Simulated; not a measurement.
# La4Si4, a composed functional: a self-consistent calculation at fixed positions

Program: an electronic-structure code (development build), plane waves with its own PAW datasets. The cell matches entry 2310388 of the Crystallography Open Database, at 1.010 times its volume per atom.

## Input

Lengths are in Å, energies in eV and positions fractional. Keys for the starting density, mixing and convergence are left out.

```yaml
crystal:
  lattice:
    - [8.408506, 0.0, 0.0]
    - [0.0, 4.003573, 0.0]
    - [0.0, 0.0, 6.040478]
  atoms:
    - { symbol: La, position: [0.1801, 0.25, 0.1136] }
    - { symbol: La, position: [0.3199, 0.75, 0.6136] }
    - { symbol: La, position: [0.6801, 0.25, 0.3864] }
    - { symbol: La, position: [0.8199, 0.75, 0.8864] }
    - { symbol: Si, position: [0.0303, 0.25, 0.6087] }
    - { symbol: Si, position: [0.4697, 0.75, 0.1087] }
    - { symbol: Si, position: [0.5303, 0.25, 0.8913] }
    - { symbol: Si, position: [0.9697, 0.75, 0.3913] }
kpoints:
  mp_grid: { grid: [2, 5, 3], shift: [0.5, 0.0, 0.5] }
magnetization:
  spin_polarized: false
scf:
  occupations: { method: fermi_dirac }
  lower_state_search: "off"
hamiltonian:
  pseudopotentials: { kind: paw }
  xc: { exchange: pbe, correlation: lyp }
basis:
  ecutwfc: 420
```

## Result

- Free energy: -27529.6885 eV per cell, -3441.2111 eV per atom (its zero depends on the PAW datasets)
- Energy extrapolated to zero smearing: -27529.5577 eV per cell
- Valence electrons: 60
- k-points at the start of the run: 6
- Spin: not polarised

Electrons near each atom are the smooth valence density's integral over a sphere (radii in Å: La 1.40, Si 1.40). The spheres may overlap, only waves up to 11 Å⁻¹ are summed, and the values aren't ionic charges.

| Atom | Electrons |
|---|---|
| La 1 | 8.27 |
| La 2 | 8.27 |
| La 3 | 8.27 |
| La 4 | 8.27 |
| Si 5 | 3.45 |
| Si 6 | 3.45 |
| Si 7 | 3.45 |
| Si 8 | 3.45 |

Long-wave Fourier components of the smooth valence density, as its integral over the cell times exp(-iG·r), in electrons:

| h k l | d, Å | Re | Im |
|---|---|---|---|
| 1 0 1 | 4.906 | 1.43 | 0.00 |
| 1 0 -1 | 4.906 | 1.43 | 0.00 |
| 2 0 0 | 4.204 | -8.03 | 0.00 |
| 2 0 1 | 3.451 | -8.55 | 0.00 |
| 2 0 -1 | 3.451 | 8.55 | 0.00 |
| 0 1 1 | 3.337 | -8.44 | 0.00 |
| 0 1 -1 | 3.337 | 8.44 | 0.00 |
| 1 1 1 | 3.102 | -10.8 | 0.00 |
| 1 1 -1 | 3.102 | -10.8 | 0.00 |
| 1 -1 1 | 3.102 | 10.8 | 0.00 |
| 1 -1 -1 | 3.102 | 10.8 | 0.00 |
| 0 0 2 | 3.020 | 2.96 | 0.00 |
| 2 1 0 | 2.899 | -13.1 | 0.00 |
| 2 -1 0 | 2.899 | 13.1 | 0.00 |

This state isn't known to be the ground state.
